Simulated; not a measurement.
# Ti2O4, PBE +U: a self-consistent calculation at fixed positions

Program: an electronic-structure code (development build), plane waves with its own PAW datasets. The cell is strained, with displaced atoms. It was generated, and needn't be a real material.

## Input

Lengths are in Å, energies in eV and positions fractional. Keys for the starting density, mixing and convergence are left out.

```yaml
crystal:
  lattice:
    - [-1.79718902, 1.84412946, 4.90947544]
    - [1.81968847, -1.86638238, 4.92726345]
    - [1.88688921, 1.95608257, -4.91832045]
  atoms:
    - { symbol: Ti, position: [0.97244171, 0.01455712, 0.01454272] }
    - { symbol: Ti, position: [0.74747806, 0.25448697, 0.51954507] }
    - { symbol: O, position: [0.16764403, 0.2005933, 0.02358338] }
    - { symbol: O, position: [0.89282426, 0.46402885, 0.49216877] }
    - { symbol: O, position: [0.56499308, 0.08921903, 0.51957002] }
    - { symbol: O, position: [0.80633254, 0.8028625, 0.97370392] }
kpoints:
  mp_grid: { grid: [5, 5, 7], shift: [0.0, 0.5, 0.5] }
magnetization:
  spin_polarized: true
scf:
  occupations: { method: fermi_dirac }
hamiltonian:
  pseudopotentials: { kind: paw }
  xc: pbe
  hubbard:
    projectors: atomic
    sites: [{ species: Ti, l: d, u_eff: 6.36 }]
    double_counting: amf
basis:
  ecutwfc: 420
```

## Result

- Free energy: -7274.8869 eV per cell, -1212.4812 eV per atom (its zero depends on the PAW datasets)
- Energy extrapolated to zero smearing: -7274.8869 eV per cell
- Valence electrons: 48
- k-points at the start of the run: 88
- Spin: collinear, with every site's spin moment under 0.01 μB

Electrons near each atom are the smooth valence density's integral over a sphere (radii in Å: Ti 1.40, O 0.95). The spheres may overlap, only waves up to 11 Å⁻¹ are summed, and the values aren't ionic charges.

| Atom | Electrons |
|---|---|
| Ti 1 | 12.80 |
| Ti 2 | 12.43 |
| O 3 | 5.81 |
| O 4 | 5.85 |
| O 5 | 5.85 |
| O 6 | 5.94 |

Long-wave Fourier components of the smooth valence density, as its integral over the cell times exp(-iG·r), in electrons:

| h k l | d, Å | Re | Im |
|---|---|---|---|
| 1 1 -1 | 4.918 | 0.51 | 0.14 |
| 0 1 -1 | 3.548 | 12.3 | 10.8 |
| 1 0 0 | 3.537 | 11.3 | 14.8 |
| 0 1 0 | 3.471 | 10.1 | -12.4 |
| 1 0 -1 | 3.460 | 14.9 | -9.62 |
| 0 0 1 | 2.717 | -0.04 | 0.56 |
| 1 -1 0 | 2.590 | 0.14 | -0.22 |
| 1 2 -2 | 2.487 | 0.42 | 1.92 |
| 2 1 -1 | 2.476 | -2.13 | 2.59 |
| 1 2 -1 | 2.461 | -3.05 | -1.14 |
| 2 2 -2 | 2.459 | 8.60 | 3.10 |
| 2 1 -2 | 2.449 | -2.46 | -0.04 |
| 1 1 0 | 2.378 | 1.86 | 0.18 |
| 1 1 -2 | 2.378 | 2.33 | 2.51 |

This state isn't known to be the ground state.
